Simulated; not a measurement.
# GdCo2B2, PBE +U: a self-consistent calculation at fixed positions

Program: an electronic-structure code (development build), plane waves with its own PAW datasets. The cell is strained, with displaced atoms. It was generated, and needn't be a real material.

## Input

Lengths are in Å, energies in eV and positions fractional. Keys for the starting density, mixing and convergence are left out.

```yaml
crystal:
  lattice:
    - [-0.016471, 3.657906, -0.032984]
    - [3.59238, -0.016471, 0.016784]
    - [1.765926, 1.864008, -4.636077]
  atoms:
    - { symbol: Gd, position: [0.943016, 0.949261, 0.02756], spin: 7.0 }
    - { symbol: Co, position: [0.785062, 0.237056, 0.558058], spin: 3.0 }
    - { symbol: Co, position: [0.233053, 0.730147, 0.521702], spin: 3.0 }
    - { symbol: B, position: [0.406768, 0.347997, 0.276928], spin: 0.0 }
    - { symbol: B, position: [0.638018, 0.621652, 0.722605], spin: 0.0 }
kpoints:
  mp_grid: { grid: [5, 5, 4], shift: [0.0, 0.5, 0.5] }
magnetization:
  spin_polarized: true
  magnetic_field: -24.76
scf:
  occupations: { method: fermi_dirac, width: 0.1218 }
hamiltonian:
  pseudopotentials: { kind: paw }
  xc: pbe
  hubbard:
    projectors: all-electron-ortho-atomic
    sites:
      - { species: Co, l: d, u_eff: 1.81 }
      - { species: Gd, l: f, u_eff: 4.76 }
basis:
  ecutwfc: 420
```

## Result

- Free energy: -19894.6356 eV per cell, -3978.9271 eV per atom (its zero depends on the PAW datasets)
- Energy extrapolated to zero smearing: -19894.5752 eV per cell
- Valence electrons: 58
- k-points at the start of the run: 50
- Spin: collinear
- Total spin moment of the cell: about -7.1 μB

Electrons near each atom are the smooth valence density's integral over a sphere (radii in Å: Gd 1.40, Co 1.39, B 1.15). The spheres may overlap, only waves up to 11 Å⁻¹ are summed, and the values aren't ionic charges. The spin moments are the program's own, from other spheres that don't overlap.

| Atom | Electrons | Spin moment, μB |
|---|---|---|
| Gd 1 | 15.86 | -6.96 |
| Co 2 | 17.42 | 0.04 |
| Co 3 | 17.35 | 0.04 |
| B 4 | 2.73 | 0.00 |
| B 5 | 3.07 | 0.01 |

Long-wave Fourier components of the smooth valence density, as its integral over the cell times exp(-iG·r), in electrons:

| h k l | d, Å | Re | Im |
|---|---|---|---|
| 0 0 1 | 4.627 | -15.7 | 4.95 |
| 1 0 1 | 3.423 | 2.58 | 4.65 |
| 1 0 0 | 3.380 | 12.7 | 4.17 |
| 0 1 0 | 3.359 | 8.16 | 3.33 |
| 0 1 1 | 3.338 | 12.8 | 0.92 |
| 1 -1 0 | 2.574 | -11.7 | 3.48 |
| 1 1 1 | 2.551 | -11.7 | 8.67 |
| 1 0 2 | 2.380 | 16.9 | -4.58 |
| 0 1 -1 | 2.351 | 6.62 | 3.24 |
| 1 0 -1 | 2.337 | 7.11 | 3.66 |
| 0 1 2 | 2.330 | 4.41 | 2.02 |
| 0 0 2 | 2.314 | 24.1 | -12.8 |
| 1 -1 1 | 2.268 | 26.0 | -9.09 |
| 1 1 2 | 2.240 | 23.9 | -5.97 |

This state isn't known to be the ground state.
